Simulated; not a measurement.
# Cs4F8O2Te2, LDA: a self-consistent calculation at fixed positions

Program: an electronic-structure code (development build), plane waves with its own PAW datasets. The cell matches entry 1536079 of the Crystallography Open Database, at 0.978 times its volume per atom.

## Input

Lengths are in Å, energies in eV and positions fractional. Keys for the starting density, mixing and convergence are left out.

```yaml
crystal:
  lattice:
    - [3.32325213, 7.26717558, 0.0]
    - [3.32325213, -7.26717558, 0.0]
    - [0.0, 0.0, -7.11895705]
  atoms:
    - { symbol: Cs, position: [0.56461, 0.43539, 0.75] }
    - { symbol: Cs, position: [0.43539, 0.56461, 0.25] }
    - { symbol: F, position: [0.114, 0.3306, 0.9481] }
    - { symbol: F, position: [0.886, 0.6694, 0.4481] }
    - { symbol: F, position: [0.3306, 0.114, 0.0519] }
    - { symbol: F, position: [0.6694, 0.886, 0.5519] }
    - { symbol: F, position: [0.886, 0.6694, 0.0519] }
    - { symbol: F, position: [0.114, 0.3306, 0.5519] }
    - { symbol: F, position: [0.6694, 0.886, 0.9481] }
    - { symbol: F, position: [0.3306, 0.114, 0.4481] }
    - { symbol: Cs, position: [0.24244, 0.75756, 0.75] }
    - { symbol: Cs, position: [0.75756, 0.24244, 0.25] }
    - { symbol: O, position: [0.7729, 0.2271, 0.75] }
    - { symbol: O, position: [0.2271, 0.7729, 0.25] }
    - { symbol: Te, position: [0.89406, 0.10594, 0.75] }
    - { symbol: Te, position: [0.10594, 0.89406, 0.25] }
kpoints:
  mp_grid: { grid: [3, 3, 3], shift: [0.5, 0.5, 0.0] }
magnetization:
  spin_polarized: false
scf:
  occupations: { method: fermi_dirac }
  lower_state_search: "off"
hamiltonian:
  pseudopotentials: { kind: paw }
  xc: lda
total_charge: 2
basis:
  ecutwfc: 420
```

## Result

- Free energy: -43150.0915 eV per cell, -2696.8807 eV per atom (its zero depends on the PAW datasets)
- Energy extrapolated to zero smearing: -43149.8688 eV per cell
- Valence electrons: 134
- k-points at the start of the run: 8
- Spin: not polarised

Electrons near each atom are the smooth valence density's integral over a sphere (radii in Å: Cs 1.40, F 0.96, O 0.95, Te 1.40). The spheres may overlap, only waves up to 11 Å⁻¹ are summed, and the values aren't ionic charges.

| Atom | Electrons |
|---|---|
| Cs 1 | 6.64 |
| Cs 2 | 6.64 |
| F 3 | 6.63 |
| F 4 | 6.63 |
| F 5 | 6.63 |
| F 6 | 6.63 |
| F 7 | 6.63 |
| F 8 | 6.63 |
| F 9 | 6.63 |
| F 10 | 6.63 |
| Cs 11 | 6.63 |
| Cs 12 | 6.63 |
| O 13 | 5.65 |
| O 14 | 5.65 |
| Te 15 | 14.65 |
| Te 16 | 14.65 |

Long-wave Fourier components of the smooth valence density, as its integral over the cell times exp(-iG·r), in electrons:

| h k l | d, Å | Re | Im |
|---|---|---|---|
| 1 -1 0 | 7.267 | 2.27 | 0.00 |
| 0 1 0 | 6.045 | 18.1 | 0.00 |
| 1 0 0 | 6.045 | 18.1 | 0.00 |
| 1 -1 1 | 5.085 | -34.0 | 0.00 |
| 1 -1 -1 | 5.085 | 34.0 | 0.00 |
| 0 1 1 | 4.608 | 20.6 | 0.00 |
| 0 1 -1 | 4.608 | -20.6 | 0.00 |
| 1 0 1 | 4.608 | -20.6 | 0.00 |
| 1 0 -1 | 4.608 | 20.6 | 0.00 |
| 2 -1 0 | 3.915 | -21.7 | 0.00 |
| 1 -2 0 | 3.915 | -21.7 | 0.00 |
| 2 -2 0 | 3.634 | -45.6 | 0.00 |
| 0 0 2 | 3.559 | -9.13 | 0.00 |
| 2 -1 1 | 3.430 | -26.6 | 0.00 |

This state isn't known to be the ground state.
